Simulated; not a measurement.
# Si2NiIn2La2Ag4, r2SCAN: a self-consistent calculation at fixed positions

Program: an electronic-structure code (development build), plane waves with its own PAW datasets. The cell is a stack of two films. It was generated, and needn't be a real material.

## Input

Lengths are in Å, energies in eV and positions fractional. Keys for the starting density, mixing and convergence are left out.

```yaml
crystal:
  lattice:
    - [4.634591, -0.0415, -0.029927]
    - [2.281355, 3.646551, -0.047597]
    - [-0.094094, -0.118476, 14.431003]
  atoms:
    - { symbol: Si, position: [0.045249, 0.186491, 0.127451] }
    - { symbol: Si, position: [0.404511, 0.479495, 0.043737] }
    - { symbol: Ni, position: [0.723104, 0.846029, 0.07924] }
    - { symbol: In, position: [0.008272, 0.964221, 0.358459] }
    - { symbol: In, position: [0.344776, 0.277934, 0.727613] }
    - { symbol: La, position: [0.667791, 0.603308, 0.543656] }
    - { symbol: La, position: [0.016056, 0.957348, 0.922294] }
    - { symbol: Ag, position: [0.340353, 0.282345, 0.448962] }
    - { symbol: Ag, position: [0.680399, 0.606211, 0.827128] }
    - { symbol: Ag, position: [0.684026, 0.606949, 0.261664] }
    - { symbol: Ag, position: [0.005722, 0.95656, 0.630511] }
kpoints:
  mp_grid: { grid: [5, 5, 2], shift: [0.0, 0.0, 0.5] }
magnetization:
  spin_polarized: false
scf:
  occupations: { method: fermi_dirac, width: 0.0799 }
  lower_state_search: "off"
hamiltonian:
  pseudopotentials: { kind: paw }
  xc: r2scan
basis:
  ecutwfc: 500
```

## Result

- Free energy: -61291.1344 eV per cell, -5571.9213 eV per atom (its zero depends on the PAW datasets)
- Energy extrapolated to zero smearing: -61291.0776 eV per cell
- Valence electrons: 150
- k-points at the start of the run: 25
- Spin: not polarised

Electrons near each atom are the smooth valence density's integral over a sphere (radii in Å: Si 1.40, Ni 1.38, In 1.40, La 1.40, Ag 1.40). The spheres may overlap, only waves up to 11 Å⁻¹ are summed, and the values aren't ionic charges.

| Atom | Electrons |
|---|---|
| Si 1 | 3.10 |
| Si 2 | 3.30 |
| Ni 3 | 17.60 |
| In 4 | 11.43 |
| In 5 | 11.47 |
| La 6 | 8.35 |
| La 7 | 8.39 |
| Ag 8 | 18.23 |
| Ag 9 | 18.21 |
| Ag 10 | 18.02 |
| Ag 11 | 18.26 |

Long-wave Fourier components of the smooth valence density, as its integral over the cell times exp(-iG·r), in electrons:

| h k l | d, Å | Re | Im |
|---|---|---|---|
| 0 0 1 | 14.428 | -11.7 | 3.84 |
| 0 0 2 | 7.214 | -3.40 | 1.75 |
| 0 0 3 | 4.809 | 1.24 | -10.3 |
| 1 0 0 | 3.951 | -0.79 | 23.7 |
| 1 1 0 | 3.884 | -8.14 | -5.71 |
| 1 0 -1 | 3.813 | -15.4 | 21.4 |
| 1 0 1 | 3.809 | 5.80 | 28.8 |
| 1 1 -1 | 3.770 | -7.97 | -17.2 |
| 1 1 1 | 3.732 | -13.3 | 1.70 |
| 0 1 0 | 3.666 | 3.80 | 15.9 |
| 0 0 4 | 3.607 | -8.39 | -15.3 |
| 0 1 -1 | 3.568 | -8.52 | 20.4 |
| 0 1 1 | 3.539 | 5.53 | 22.8 |
| 1 0 -2 | 3.468 | -3.56 | -3.92 |

This state isn't known to be the ground state.
